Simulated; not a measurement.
# Te2OsSc6, a composed functional: a self-consistent calculation at fixed positions

Program: an electronic-structure code (development build), plane waves with its own PAW datasets. The cell is a slab in vacuum. It was generated, and needn't be a real material.

## Input

Lengths are in Å, energies in eV and positions fractional. Keys for the starting density, mixing and convergence are left out.

```yaml
crystal:
  lattice:
    - [3.826458, 0.0, 0.0]
    - [0.19111, 13.070715, 0.0]
    - [0.0, 0.0, 13.237283]
  atoms:
    - { symbol: Te, position: [0.937011, 0.787385, 0.244351] }
    - { symbol: Te, position: [0.026354, 0.109823, 0.250287] }
    - { symbol: Os, position: [0.529183, 0.453124, 0.254431] }
    - { symbol: Sc, position: [0.451127, 0.249298, 0.123979] }
    - { symbol: Sc, position: [0.524511, 0.931312, 0.197539] }
    - { symbol: Sc, position: [0.536766, 0.644325, 0.142224] }
    - { symbol: Sc, position: [0.07316, 0.072119, 0.059196] }
    - { symbol: Sc, position: [0.031213, 0.425174, 0.119384] }
    - { symbol: Sc, position: [0.972658, 0.813573, 0.02583] }
kpoints:
  mp_grid: { grid: [5, 2, 1], shift: [0.5, 0.0, 0.0] }
magnetization:
  spin_polarized: false
scf:
  occupations: { method: fermi_dirac }
  lower_state_search: "off"
hamiltonian:
  pseudopotentials: { kind: paw }
  xc: { exchange: { slater: 0.34, rpw86: 0.66 }, correlation: lda }
basis:
  ecutwfc: 420
```

## Result

- Free energy: -38288.0203 eV per cell, -4254.2245 eV per atom (its zero depends on the PAW datasets)
- Energy extrapolated to zero smearing: -38287.7990 eV per cell
- Valence electrons: 114
- k-points at the start of the run: 6
- Spin: not polarised

Electrons near each atom are the smooth valence density's integral over a sphere (radii in Å: Te 1.40, Os 1.40, Sc 1.40). The spheres may overlap, only waves up to 11 Å⁻¹ are summed, and the values aren't ionic charges.

| Atom | Electrons |
|---|---|
| Te 1 | 14.36 |
| Te 2 | 14.27 |
| Os 3 | 14.56 |
| Sc 4 | 9.49 |
| Sc 5 | 9.65 |
| Sc 6 | 9.44 |
| Sc 7 | 9.59 |
| Sc 8 | 9.68 |
| Sc 9 | 9.40 |

Long-wave Fourier components of the smooth valence density, as its integral over the cell times exp(-iG·r), in electrons:

| h k l | d, Å | Re | Im |
|---|---|---|---|
| 0 0 1 | 13.237 | 45.7 | -85.1 |
| 0 1 0 | 13.071 | 7.96 | 3.14 |
| 0 1 1 | 9.301 | 5.98 | -0.81 |
| 0 1 -1 | 9.301 | 4.84 | 3.92 |
| 0 0 2 | 6.619 | -35.1 | -44.2 |
| 0 2 0 | 6.535 | 1.09 | 5.28 |
| 0 1 2 | 5.905 | 0.44 | 0.31 |
| 0 1 -2 | 5.905 | 5.73 | -1.20 |
| 0 2 1 | 5.860 | -0.18 | -2.13 |
| 0 2 -1 | 5.860 | -7.31 | 5.91 |
| 0 2 2 | 4.650 | -6.73 | -0.77 |
| 0 2 -2 | 4.650 | -7.59 | -4.01 |
| 0 0 3 | 4.412 | -14.8 | 13.5 |
| 0 3 0 | 4.357 | -18.9 | -28.8 |

This state isn't known to be the ground state.
